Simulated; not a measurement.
# Cu8Ba2S6, PBE: a self-consistent calculation at fixed positions

Program: an electronic-structure code (development build), plane waves with its own PAW datasets. The cell is a slab in vacuum. It was generated, and needn't be a real material.

## Input

Lengths are in Å, energies in eV and positions fractional. Keys for the starting density, mixing and convergence are left out.

```yaml
crystal:
  lattice:
    - [7.231066, 0.0, 0.0]
    - [-0.192881, 9.79534, 0.0]
    - [0.0, 0.0, 11.019924]
  atoms:
    - { symbol: Cu, position: [0.802839, 0.470426, 0.036951], spin: 1.0 }
    - { symbol: Cu, position: [0.357207, 0.961441, 0.301205], spin: 1.0 }
    - { symbol: Cu, position: [0.359951, 0.512206, 0.311325], spin: 1.0 }
    - { symbol: Cu, position: [0.794613, 0.028145, 0.04638], spin: 1.0 }
    - { symbol: Ba, position: [0.550668, 0.739081, 0.087045] }
    - { symbol: Ba, position: [0.615677, 0.244413, 0.261684] }
    - { symbol: S, position: [0.875709, 0.250576, 0.025351] }
    - { symbol: S, position: [0.277376, 0.729559, 0.321763] }
    - { symbol: S, position: [0.812188, 0.555364, 0.224626] }
    - { symbol: S, position: [0.341474, 0.059519, 0.126203] }
    - { symbol: S, position: [0.355978, 0.439109, 0.124839] }
    - { symbol: S, position: [0.800039, 0.938492, 0.22288] }
    - { symbol: Cu, position: [0.067491, 0.623268, 0.175838], spin: 1.0 }
    - { symbol: Cu, position: [0.073187, 0.122776, 0.173485], spin: 1.0 }
    - { symbol: Cu, position: [0.067058, 0.371793, 0.17567], spin: 1.0 }
    - { symbol: Cu, position: [0.088985, 0.862637, 0.167558], spin: 1.0 }
kpoints:
  mp_grid: { grid: [3, 2, 1], shift: [0.5, 0.0, 0.0] }
magnetization:
  spin_polarized: true
scf:
  occupations: { method: fermi_dirac, width: 0.0893 }
hamiltonian:
  pseudopotentials: { kind: paw }
  xc: pbe
basis:
  ecutwfc: 420
```

## Result

- Free energy: -70315.5624 eV per cell, -4394.7226 eV per atom (its zero depends on the PAW datasets)
- Energy extrapolated to zero smearing: -70315.5507 eV per cell
- Valence electrons: 208
- k-points at the start of the run: 4
- Spin: collinear, with every site's spin moment under 0.01 μB

Electrons near each atom are the smooth valence density's integral over a sphere (radii in Å: Cu 1.40, Ba 1.40, S 1.32). The spheres may overlap, only waves up to 11 Å⁻¹ are summed, and the values aren't ionic charges.

| Atom | Electrons |
|---|---|
| Cu 1 | 18.54 |
| Cu 2 | 18.55 |
| Cu 3 | 18.57 |
| Cu 4 | 18.65 |
| Ba 5 | 7.36 |
| Ba 6 | 7.36 |
| S 7 | 5.39 |
| S 8 | 5.36 |
| S 9 | 5.54 |
| S 10 | 5.47 |
| S 11 | 5.38 |
| S 12 | 5.39 |
| Cu 13 | 18.84 |
| Cu 14 | 18.69 |
| Cu 15 | 18.59 |
| Cu 16 | 18.51 |

Long-wave Fourier components of the smooth valence density, as its integral over the cell times exp(-iG·r), in electrons:

| h k l | d, Å | Re | Im |
|---|---|---|---|
| 0 0 1 | 11.020 | 77.6 | -149 |
| 0 1 0 | 9.795 | -2.30 | -0.24 |
| 0 1 1 | 7.321 | 6.57 | -9.44 |
| 0 1 -1 | 7.321 | -4.27 | -10.9 |
| 1 0 0 | 7.230 | 39.5 | -18.5 |
| 1 0 1 | 6.045 | 2.63 | 2.58 |
| 1 0 -1 | 6.045 | 81.0 | 57.6 |
| 1 -1 0 | 5.872 | -17.8 | 7.17 |
| 1 1 0 | 5.763 | 14.6 | -8.33 |
| 0 0 2 | 5.510 | -47.2 | -67.8 |
| 1 -1 1 | 5.183 | -2.07 | 15.7 |
| 1 -1 -1 | 5.183 | -4.37 | -5.86 |
| 1 1 1 | 5.107 | -0.12 | -17.4 |
| 1 1 -1 | 5.107 | 1.46 | -1.35 |

This state isn't known to be the ground state.
